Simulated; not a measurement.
# Rb2KF6V, PBE: a self-consistent calculation at fixed positions

Program: an electronic-structure code (development build), plane waves with its own PAW datasets. The cell is disordered. It was generated, and needn't be a real material.

## Input

Lengths are in Å, energies in eV and positions fractional. Keys for the starting density, mixing and convergence are left out.

```yaml
crystal:
  lattice:
    - [5.925154, -0.156146, 0.908548]
    - [0.019128, 4.921978, -0.562704]
    - [0.605032, 0.382176, 6.462355]
  atoms:
    - { symbol: Rb, position: [0.575455, 0.767147, 0.02167] }
    - { symbol: Rb, position: [0.24373, 0.848271, 0.625565] }
    - { symbol: K, position: [0.698658, 0.300497, 0.3797] }
    - { symbol: F, position: [0.001662, 0.11275, 0.974654] }
    - { symbol: F, position: [0.23766, 0.335413, 0.830511] }
    - { symbol: F, position: [0.042412, 0.371054, 0.552271] }
    - { symbol: F, position: [0.699477, 0.751755, 0.596721] }
    - { symbol: F, position: [0.965052, 0.452021, 0.817265] }
    - { symbol: F, position: [0.865283, 0.137923, 0.778938] }
    - { symbol: V, position: [0.024019, 0.804667, 0.214994] }
kpoints:
  mp_grid: { grid: [3, 4, 3], shift: [0.0, 0.0, 0.0] }
magnetization:
  spin_polarized: false
scf:
  occupations: { method: fermi_dirac }
  lower_state_search: "off"
hamiltonian:
  pseudopotentials: { kind: paw }
  xc: pbe
basis:
  ecutwfc: 420
```

## Result

- Free energy: -15821.1464 eV per cell, -1582.1146 eV per atom (its zero depends on the PAW datasets)
- Energy extrapolated to zero smearing: -15820.8820 eV per cell
- Valence electrons: 82
- k-points at the start of the run: 19
- Spin: not polarised

Electrons near each atom are the smooth valence density's integral over a sphere (radii in Å: Rb 1.40, K 1.40, F 0.96, V 1.40). The spheres may overlap, only waves up to 11 Å⁻¹ are summed, and the values aren't ionic charges.

| Atom | Electrons |
|---|---|
| Rb 1 | 7.48 |
| Rb 2 | 7.52 |
| K 3 | 7.86 |
| F 4 | 6.64 |
| F 5 | 6.64 |
| F 6 | 6.64 |
| F 7 | 6.63 |
| F 8 | 6.64 |
| F 9 | 6.66 |
| V 10 | 11.55 |

Long-wave Fourier components of the smooth valence density, as its integral over the cell times exp(-iG·r), in electrons:

| h k l | d, Å | Re | Im |
|---|---|---|---|
| 0 0 1 | 6.303 | 0.87 | 13.6 |
| 1 0 0 | 5.817 | 25.0 | 5.77 |
| 0 1 0 | 4.945 | 1.06 | 0.41 |
| 1 0 1 | 4.900 | 8.24 | 1.35 |
| 0 1 -1 | 3.981 | -5.94 | 4.11 |
| 1 0 -1 | 3.841 | 0.33 | -7.21 |
| 1 -1 0 | 3.819 | 0.52 | 9.88 |
| 0 1 1 | 3.806 | 17.4 | -4.93 |
| 1 1 0 | 3.718 | 0.80 | -8.13 |
| 1 -1 1 | 3.587 | -9.98 | 6.96 |
| 1 1 1 | 3.383 | 13.2 | -11.9 |
| 0 0 2 | 3.152 | -3.30 | -0.41 |
| 1 0 2 | 3.099 | -12.4 | 3.60 |
| 1 1 -1 | 3.049 | -9.08 | 12.1 |

This state isn't known to be the ground state.
